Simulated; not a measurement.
# Co2F4, PBE +U: a self-consistent calculation at fixed positions

Program: an electronic-structure code (development build), plane waves with its own PAW datasets. The cell is a known structure type with other elements put in, at an estimated volume. It was generated, and needn't be a real material.

## Input

Lengths are in Å, energies in eV and positions fractional. Keys for the starting density, mixing and convergence are left out.

```yaml
crystal:
  lattice:
    - [4.91022742, 0.0, 0.0]
    - [0.0, 4.91022742, 0.0]
    - [0.0, 0.0, 3.22774623]
  atoms:
    - { symbol: Co, position: [0.0, 0.0, 0.0], spin: 3.0 }
    - { symbol: Co, position: [0.5, 0.5, 0.5], spin: -3.0 }
    - { symbol: F, position: [0.304, 0.304, 0.0] }
    - { symbol: F, position: [0.696, 0.696, 0.0] }
    - { symbol: F, position: [0.804, 0.196, 0.5] }
    - { symbol: F, position: [0.196, 0.804, 0.5] }
kpoints:
  mp_grid: { grid: [4, 4, 6], shift: [0.0, 0.0, 0.0] }
magnetization:
  spin_polarized: true
scf:
  occupations: { method: fermi_dirac, width: 0.047 }
hamiltonian:
  pseudopotentials: { kind: paw }
  xc: pbe
  hubbard:
    projectors: all-electron-ortho-atomic
    sites: [{ species: Co, l: d, u_eff: 1.84 }]
basis:
  ecutwfc: 420
```

## Result

- Free energy: -13484.3922 eV per cell, -2247.3987 eV per atom (its zero depends on the PAW datasets)
- Energy extrapolated to zero smearing: -13484.3922 eV per cell
- Valence electrons: 62
- k-points at the start of the run: 28
- Spin: collinear
- Total spin moment of the cell: about 0.0 μB

Electrons near each atom are the smooth valence density's integral over a sphere (radii in Å: Co 1.39, F 0.96). The spheres may overlap, only waves up to 11 Å⁻¹ are summed, and the values aren't ionic charges. The spin moments are the program's own, from other spheres that don't overlap.

| Atom | Electrons | Spin moment, μB |
|---|---|---|
| Co 1 | 16.10 | 2.62 |
| Co 2 | 16.10 | -2.62 |
| F 3 | 6.71 | -0.03 |
| F 4 | 6.71 | -0.03 |
| F 5 | 6.71 | 0.03 |
| F 6 | 6.71 | 0.03 |

Long-wave Fourier components of the smooth valence density, as its integral over the cell times exp(-iG·r), in electrons:

| h k l | d, Å | Re | Im |
|---|---|---|---|
| 1 1 0 | 3.472 | 28.9 | 0.00 |
| 1 -1 0 | 3.472 | 28.9 | 0.00 |
| 0 1 1 | 2.697 | 16.6 | 0.00 |
| 0 1 -1 | 2.697 | 16.6 | 0.00 |
| 1 0 1 | 2.697 | 16.6 | 0.00 |
| 1 0 -1 | 2.697 | 16.6 | 0.00 |
| 0 2 0 | 2.455 | 7.34 | 0.00 |
| 2 0 0 | 2.455 | 7.34 | 0.00 |
| 1 1 1 | 2.364 | -16.6 | 0.00 |
| 1 1 -1 | 2.364 | -16.6 | 0.00 |
| 1 -1 1 | 2.364 | 16.6 | 0.00 |
| 1 -1 -1 | 2.364 | 16.6 | 0.00 |
| 1 2 0 | 2.196 | 10.4 | 0.00 |
| 1 -2 0 | 2.196 | -10.4 | 0.00 |

This state isn't known to be the ground state.
